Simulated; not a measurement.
# InO4H4, revPBE: a self-consistent calculation at fixed positions

Program: an electronic-structure code (development build), plane waves with its own PAW datasets. The system is an isolated atom, molecule or cluster in a periodic box.

## Input

Lengths are in Å, energies in eV and positions fractional. Keys for the starting density, mixing and convergence are left out.

```yaml
crystal:
  lattice:
    - [11.845942, 0.0, 0.0]
    - [0.0, 11.845942, 0.0]
    - [0.0, 0.0, 11.845942]
  atoms:
    - { symbol: In, position: [0.5, 0.5, 0.5] }
    - { symbol: O, position: [0.597162728, 0.597162728, 0.597162728] }
    - { symbol: H, position: [0.586817846, 0.586817846, 0.677800517] }
    - { symbol: O, position: [0.597162728, 0.402837272, 0.402837272] }
    - { symbol: H, position: [0.64747296, 0.35252704, 0.443509711] }
    - { symbol: O, position: [0.402837272, 0.597162728, 0.402837272] }
    - { symbol: H, position: [0.35252704, 0.64747296, 0.443509711] }
    - { symbol: O, position: [0.402837272, 0.402837272, 0.597162728] }
    - { symbol: H, position: [0.413182154, 0.413182154, 0.677800517] }
kpoints:
  mp_grid: { grid: [1, 1, 1], shift: [0.0, 0.0, 0.0] }
magnetization:
  spin_polarized: false
scf:
  occupations: { method: fermi_dirac }
  lower_state_search: "off"
hamiltonian:
  pseudopotentials: { kind: paw }
  xc: revpbe
total_charge: 1
basis:
  ecutwfc: 420
```

## Result

- Free energy: -7931.1773 eV per cell, -881.2419 eV per atom (its zero depends on the PAW datasets)
- Energy extrapolated to zero smearing: -7930.9648 eV per cell
- Valence electrons: 40
- k-points at the start of the run: 1
- Spin: not polarised

Electrons near each atom are the smooth valence density's integral over a sphere (radii in Å: In 1.40, O 0.95, H 0.66). The spheres may overlap, only waves up to 11 Å⁻¹ are summed, and the values aren't ionic charges.

| Atom | Electrons |
|---|---|
| In 1 | 11.94 |
| O 2 | 5.70 |
| H 3 | 1.03 |
| O 4 | 5.69 |
| H 5 | 1.03 |
| O 6 | 5.69 |
| H 7 | 1.03 |
| O 8 | 5.70 |
| H 9 | 1.03 |

Long-wave Fourier components of the smooth valence density, as its integral over the cell times exp(-iG·r), in electrons:

| h k l | d, Å | Re | Im |
|---|---|---|---|
| 0 0 1 | 11.846 | -33.7 | 0.79 |
| 0 1 0 | 11.846 | -33.8 | 0.00 |
| 1 0 0 | 11.846 | -33.8 | 0.00 |
| 0 1 1 | 8.376 | 28.7 | -0.77 |
| 0 1 -1 | 8.376 | 28.7 | 0.77 |
| 1 0 1 | 8.376 | 28.7 | -0.77 |
| 1 0 -1 | 8.376 | 28.7 | 0.77 |
| 1 1 0 | 8.376 | 29.3 | 0.00 |
| 1 -1 0 | 8.376 | 28.4 | 0.00 |
| 1 1 1 | 6.839 | -25.2 | -4.30 |
| 1 1 -1 | 6.839 | -25.2 | 4.30 |
| 1 -1 1 | 6.839 | -24.1 | 5.73 |
| 1 -1 -1 | 6.839 | -24.1 | -5.73 |
| 0 0 2 | 5.923 | 18.6 | -0.38 |

This state isn't known to be the ground state.
